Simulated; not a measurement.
# Cu2Rh4Se8, PBE: a self-consistent calculation at fixed positions

Program: an electronic-structure code (development build), plane waves with its own PAW datasets. The cell is disordered. It was generated, and needn't be a real material.

## Input

Lengths are in Å, energies in eV and positions fractional. Keys for the starting density, mixing and convergence are left out.

```yaml
crystal:
  lattice:
    - [6.308519, 0.028942, 0.504741]
    - [0.479333, 6.997872, 0.402452]
    - [-0.48153, -1.499284, 5.790733]
  atoms:
    - { symbol: Cu, position: [0.56179, 0.127024, 0.806628] }
    - { symbol: Cu, position: [0.714148, 0.230948, 0.220362] }
    - { symbol: Rh, position: [0.511732, 0.603591, 0.21495] }
    - { symbol: Rh, position: [0.760498, 0.910679, 0.418655] }
    - { symbol: Rh, position: [0.018377, 0.338701, 0.531012] }
    - { symbol: Rh, position: [0.615945, 0.736219, 0.805065] }
    - { symbol: Se, position: [0.327386, 0.970545, 0.391691] }
    - { symbol: Se, position: [0.246426, 0.40464, 0.916842] }
    - { symbol: Se, position: [0.809145, 0.417755, 0.912762] }
    - { symbol: Se, position: [0.196846, 0.778992, 0.00358] }
    - { symbol: Se, position: [0.433309, 0.347033, 0.529156] }
    - { symbol: Se, position: [0.117571, 0.143043, 0.108937] }
    - { symbol: Se, position: [0.247625, 0.686281, 0.579499] }
    - { symbol: Se, position: [0.007159, 0.588979, 0.247654] }
kpoints:
  mp_grid: { grid: [3, 3, 3], shift: [0.5, 0.0, 0.5] }
magnetization:
  spin_polarized: false
scf:
  occupations: { method: fermi_dirac }
  lower_state_search: "off"
hamiltonian:
  pseudopotentials: { kind: paw }
  xc: pbe
basis:
  ecutwfc: 420
```

## Result

- Free energy: -82605.3028 eV per cell, -5900.3788 eV per atom (its zero depends on the PAW datasets)
- Energy extrapolated to zero smearing: -82605.1063 eV per cell
- Valence electrons: 234
- k-points at the start of the run: 14
- Spin: not polarised

Electrons near each atom are the smooth valence density's integral over a sphere (radii in Å: Cu 1.40, Rh 1.40, Se 1.40). The spheres may overlap, only waves up to 11 Å⁻¹ are summed, and the values aren't ionic charges.

| Atom | Electrons |
|---|---|
| Cu 1 | 18.36 |
| Cu 2 | 18.46 |
| Rh 3 | 16.11 |
| Rh 4 | 15.92 |
| Rh 5 | 16.15 |
| Rh 6 | 15.92 |
| Se 7 | 14.99 |
| Se 8 | 15.23 |
| Se 9 | 15.14 |
| Se 10 | 15.18 |
| Se 11 | 15.09 |
| Se 12 | 15.07 |
| Se 13 | 15.16 |
| Se 14 | 15.19 |

Long-wave Fourier components of the smooth valence density, as its integral over the cell times exp(-iG·r), in electrons:

| h k l | d, Å | Re | Im |
|---|---|---|---|
| 0 1 0 | 6.864 | -19.1 | -11.4 |
| 1 0 0 | 6.309 | -15.1 | -9.20 |
| 0 0 1 | 5.881 | 2.39 | -14.3 |
| 0 1 -1 | 4.984 | -12.1 | 1.71 |
| 1 1 0 | 4.837 | 2.51 | 1.87 |
| 1 -1 0 | 4.475 | -30.2 | 11.6 |
| 1 0 1 | 4.327 | 9.15 | -15.9 |
| 1 0 -1 | 4.277 | 2.98 | 23.3 |
| 0 1 1 | 4.082 | -8.23 | -10.3 |
| 1 1 -1 | 4.003 | 22.1 | 3.82 |
| 1 -1 1 | 3.825 | -9.43 | -12.4 |
| 1 1 1 | 3.515 | -0.93 | -33.4 |
| 0 2 0 | 3.432 | -23.3 | -1.13 |
| 1 -1 -1 | 3.345 | 4.88 | -8.58 |

This state isn't known to be the ground state.
